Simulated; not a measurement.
# O6Cu2LuBa2, r2SCAN with spin-orbit coupling: a self-consistent calculation at fixed positions

Program: an electronic-structure code (development build), plane waves with its own PAW datasets. The cell is a crystal's, with a point defect. It was generated, and needn't be a real material.

## Input

Lengths are in Å, energies in eV and positions fractional. Keys for the starting density, mixing and convergence are left out.

```yaml
crystal:
  lattice:
    - [3.798293, -0.000764, 0.014119]
    - [-0.000764, 3.801541, 0.008196]
    - [0.043538, 0.025275, 11.736129]
  atoms:
    - { symbol: O, position: [0.045935, 0.001787, 0.144316] }
    - { symbol: O, position: [0.01074, 0.9859, 0.853391] }
    - { symbol: Cu, position: [0.996885, 0.054089, 0.373398] }
    - { symbol: Cu, position: [0.000333, 0.000754, 0.641108] }
    - { symbol: Lu, position: [0.471074, 0.512838, 0.502528] }
    - { symbol: Ba, position: [0.485463, 0.512951, 0.199708] }
    - { symbol: Ba, position: [0.491037, 0.488541, 0.808028] }
    - { symbol: O, position: [0.055058, 0.477398, 0.370266] }
    - { symbol: O, position: [0.474125, 0.999473, 0.382931] }
    - { symbol: O, position: [0.013841, 0.501712, 0.628123] }
    - { symbol: O, position: [0.491021, 0.02132, 0.617666] }
kpoints:
  mp_grid: { grid: [5, 5, 2], shift: [0.5, 0.0, 0.0] }
magnetization:
  noncollinear: true
  spin_orbit: true
scf:
  occupations: { method: fermi_dirac }
hamiltonian:
  pseudopotentials: { kind: paw_fr }
  xc: r2scan
basis:
  ecutwfc: 500
```

## Result

- Free energy: -43296.9172 eV per cell, -3936.0834 eV per atom (its zero depends on the PAW datasets)
- Energy extrapolated to zero smearing: -43296.8013 eV per cell
- Valence electrons: 119
- k-points at the start of the run: 26
- Spin: spinor wavefunctions, with every site's spin moment under 0.01 μB

Electrons near each atom are the smooth valence density's integral over a sphere (radii in Å: O 0.95, Cu 1.40, Lu 1.40, Ba 1.40). The spheres may overlap, only waves up to 11 Å⁻¹ are summed, and the values aren't ionic charges.

| Atom | Electrons |
|---|---|
| O 1 | 5.50 |
| O 2 | 5.51 |
| Cu 3 | 19.98 |
| Cu 4 | 19.38 |
| Lu 5 | 23.03 |
| Ba 6 | 7.41 |
| Ba 7 | 7.40 |
| O 8 | 5.89 |
| O 9 | 5.76 |
| O 10 | 5.75 |
| O 11 | 5.75 |

Long-wave Fourier components of the smooth valence density, as its integral over the cell times exp(-iG·r), in electrons:

| h k l | d, Å | Re | Im |
|---|---|---|---|
| 0 0 1 | 11.736 | -52.4 | 1.39 |
| 0 0 2 | 5.868 | 4.53 | 0.11 |
| 0 0 3 | 3.912 | 1.72 | -2.07 |
| 0 1 0 | 3.801 | 12.0 | -4.67 |
| 1 0 0 | 3.798 | 12.7 | -9.06 |
| 1 0 1 | 3.622 | -0.29 | 5.25 |
| 0 1 1 | 3.621 | -2.02 | 4.71 |
| 0 1 -1 | 3.612 | 4.96 | 1.94 |
| 1 0 -1 | 3.606 | 3.70 | 3.13 |
| 1 0 2 | 3.199 | -18.2 | -1.88 |
| 0 1 2 | 3.197 | -11.0 | 1.13 |
| 0 1 -2 | 3.184 | -20.9 | 1.61 |
| 1 0 -2 | 3.178 | -18.6 | -2.86 |
| 0 0 4 | 2.934 | -34.4 | 3.49 |

A later search on this cell and these settings reached a state 14 meV per atom lower, so the state above isn't the ground state.
